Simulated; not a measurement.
# La4Co4O6Se4, PBE +U: a self-consistent calculation at fixed positions

Program: an electronic-structure code (development build), plane waves with its own PAW datasets. The cell matches entry 4103719 of the Crystallography Open Database, at 1.023 times its volume per atom.

## Input

Lengths are in Å, energies in eV and positions fractional. Keys for the starting density, mixing and convergence are left out.

```yaml
crystal:
  lattice:
    - [-2.04113797, 2.04113797, 9.24106966]
    - [2.04113797, -2.04113797, 9.24106966]
    - [4.08227595, 4.08227595, -18.48213931]
  atoms:
    - { symbol: La, position: [0.68311, 0.68311, 0.0] }
    - { symbol: La, position: [0.68311, 0.68311, 0.5] }
    - { symbol: La, position: [0.31689, 0.31689, 0.0] }
    - { symbol: La, position: [0.31689, 0.31689, 0.5] }
    - { symbol: Co, position: [0.0, 0.5, 0.25] }
    - { symbol: Co, position: [0.0, 0.5, 0.75] }
    - { symbol: Co, position: [0.5, 0.0, 0.25] }
    - { symbol: Co, position: [0.5, 0.0, 0.75] }
    - { symbol: O, position: [0.25, 0.75, 0.25] }
    - { symbol: O, position: [0.25, 0.75, 0.75] }
    - { symbol: O, position: [0.75, 0.25, 0.25] }
    - { symbol: O, position: [0.75, 0.25, 0.75] }
    - { symbol: O, position: [0.5, 0.5, 0.0] }
    - { symbol: O, position: [0.5, 0.5, 0.5] }
    - { symbol: Se, position: [0.09517, 0.09517, 0.0] }
    - { symbol: Se, position: [0.09517, 0.09517, 0.5] }
    - { symbol: Se, position: [0.90483, 0.90483, 0.0] }
    - { symbol: Se, position: [0.90483, 0.90483, 0.5] }
kpoints:
  mp_grid: { grid: [5, 5, 3], shift: [0.5, 0.5, 0.0] }
magnetization:
  spin_polarized: true
scf:
  occupations: { method: fermi_dirac }
hamiltonian:
  pseudopotentials: { kind: paw }
  xc: pbe
  hubbard:
    projectors: all-electron-ortho-atomic
    sites: [{ species: Co, l: d, u: 6.0, j: 0.81 }]
basis:
  ecutwfc: 420
```

## Result

- Free energy: -70800.1097 eV per cell, -3933.3394 eV per atom (its zero depends on the PAW datasets)
- Energy extrapolated to zero smearing: -70800.1097 eV per cell
- Valence electrons: 212
- k-points at the start of the run: 38 (the crystal's symmetry wasn't imposed)
- Spin: collinear

Electrons near each atom are the smooth valence density's integral over a sphere (radii in Å: La 1.40, Co 1.39, O 0.95, Se 1.40). The spheres may overlap, only waves up to 11 Å⁻¹ are summed, and the values aren't ionic charges. The spin moments are the program's own, from other spheres that don't overlap.

| Atom | Electrons | Spin moment, μB |
|---|---|---|
| La 1 | 8.24 | 0.00 |
| La 2 | 8.24 | 0.00 |
| La 3 | 8.24 | 0.00 |
| La 4 | 8.24 | 0.00 |
| Co 5 | 16.26 | -2.49 |
| Co 6 | 16.26 | 2.49 |
| Co 7 | 16.26 | -2.49 |
| Co 8 | 16.26 | 2.49 |
| O 9 | 5.70 | 0.00 |
| O 10 | 5.70 | 0.00 |
| O 11 | 5.70 | 0.00 |
| O 12 | 5.70 | 0.00 |
| O 13 | 5.69 | 0.00 |
| O 14 | 5.69 | 0.00 |
| Se 15 | 15.16 | 0.00 |
| Se 16 | 15.16 | 0.00 |
| Se 17 | 15.16 | 0.00 |
| Se 18 | 15.16 | 0.00 |

Long-wave Fourier components of the smooth valence density, as its integral over the cell times exp(-iG·r), in electrons:

| h k l | d, Å | Re | Im |
|---|---|---|---|
| 1 1 -2 | 9.241 | 50.0 | 0.00 |
| 2 2 -4 | 4.620 | 48.6 | 0.00 |
| 1 0 0 | 3.986 | 22.2 | 0.00 |
| 0 1 0 | 3.986 | 22.2 | 0.00 |
| 1 0 -2 | 3.986 | 22.2 | 0.00 |
| 0 1 -2 | 3.986 | 22.2 | 0.00 |
| 2 1 -2 | 3.403 | -1.46 | 0.00 |
| 1 2 -2 | 3.403 | -1.46 | 0.00 |
| 2 1 -4 | 3.403 | -1.46 | 0.00 |
| 1 2 -4 | 3.403 | -1.46 | 0.00 |
| 3 3 -6 | 3.080 | 14.6 | 0.00 |
| 0 0 2 | 2.887 | -0.05 | 0.00 |
| 1 -1 0 | 2.887 | -0.03 | 0.00 |
| 1 1 0 | 2.755 | -16.0 | 0.00 |

This state isn't known to be the ground state.
